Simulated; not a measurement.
# Mn2P2Rb2, a composed functional: a self-consistent calculation at fixed positions

Program: an electronic-structure code (development build), plane waves with its own PAW datasets. The cell is strained, with displaced atoms. It was generated, and needn't be a real material. It carries a charge of -2 e.

## Input

Lengths are in Å, energies in eV and positions fractional. Keys for the starting density, mixing and convergence are left out.

```yaml
crystal:
  lattice:
    - [4.359045, 0.078551, -0.120641]
    - [0.078551, 4.374943, -0.069724]
    - [-0.224965, -0.130017, 8.127876]
  atoms:
    - { symbol: Mn, position: [0.011182, 0.993598, 0.993528] }
    - { symbol: Mn, position: [0.51946, 0.499282, 0.996693] }
    - { symbol: P, position: [0.997332, 0.48778, 0.178387] }
    - { symbol: P, position: [0.489107, 0.986014, 0.834421] }
    - { symbol: Rb, position: [0.007757, 0.499475, 0.63727] }
    - { symbol: Rb, position: [0.498263, 0.015819, 0.356948] }
kpoints:
  mp_grid: { grid: [4, 4, 3], shift: [0.0, 0.0, 0.5] }
magnetization:
  spin_polarized: false
scf:
  occupations: { method: fermi_dirac }
  lower_state_search: "off"
hamiltonian:
  pseudopotentials: { kind: paw }
  xc: { exchange: b88, correlation: lyp }
total_charge: -2
basis:
  ecutwfc: 420
```

## Result

- Free energy: -15873.9196 eV per cell, -2645.6533 eV per atom (its zero depends on the PAW datasets)
- Energy extrapolated to zero smearing: -15873.7595 eV per cell
- Valence electrons: 60
- k-points at the start of the run: 26
- Spin: not polarised

Electrons near each atom are the smooth valence density's integral over a sphere (radii in Å: Mn 1.40, P 1.39, Rb 1.40). The spheres may overlap, only waves up to 11 Å⁻¹ are summed, and the values aren't ionic charges.

| Atom | Electrons |
|---|---|
| Mn 1 | 14.39 |
| Mn 2 | 14.40 |
| P 3 | 4.54 |
| P 4 | 4.61 |
| Rb 5 | 7.58 |
| Rb 6 | 7.58 |

Long-wave Fourier components of the smooth valence density, as the integral over the cell of the density times exp(-iG·r), in electrons:

| h k l | d, Å | Re | Im |
|---|---|---|---|
| 0 0 1 | 8.116 | 22.7 | 0.52 |
| 0 1 0 | 4.371 | -0.05 | -0.10 |
| 1 0 0 | 4.352 | 0.07 | 0.10 |
| 0 0 2 | 4.058 | 18.6 | 1.69 |
| 1 0 -1 | 3.925 | -0.67 | -2.77 |
| 0 1 -1 | 3.898 | 1.20 | 3.85 |
| 0 1 1 | 3.800 | -0.49 | -2.26 |
| 1 0 1 | 3.751 | 0.07 | 4.27 |
| 1 1 0 | 3.139 | 8.59 | -1.55 |
| 1 0 -2 | 3.052 | 0.10 | 11.5 |
| 1 -1 0 | 3.032 | 8.69 | -2.59 |
| 0 1 -2 | 3.020 | -0.20 | -11.0 |
| 1 1 -1 | 2.990 | 24.2 | -2.92 |
| 0 1 2 | 2.930 | 0.03 | 11.5 |

This state isn't known to be the ground state. Spin polarisation was switched off, and a magnetic state may lie much lower.
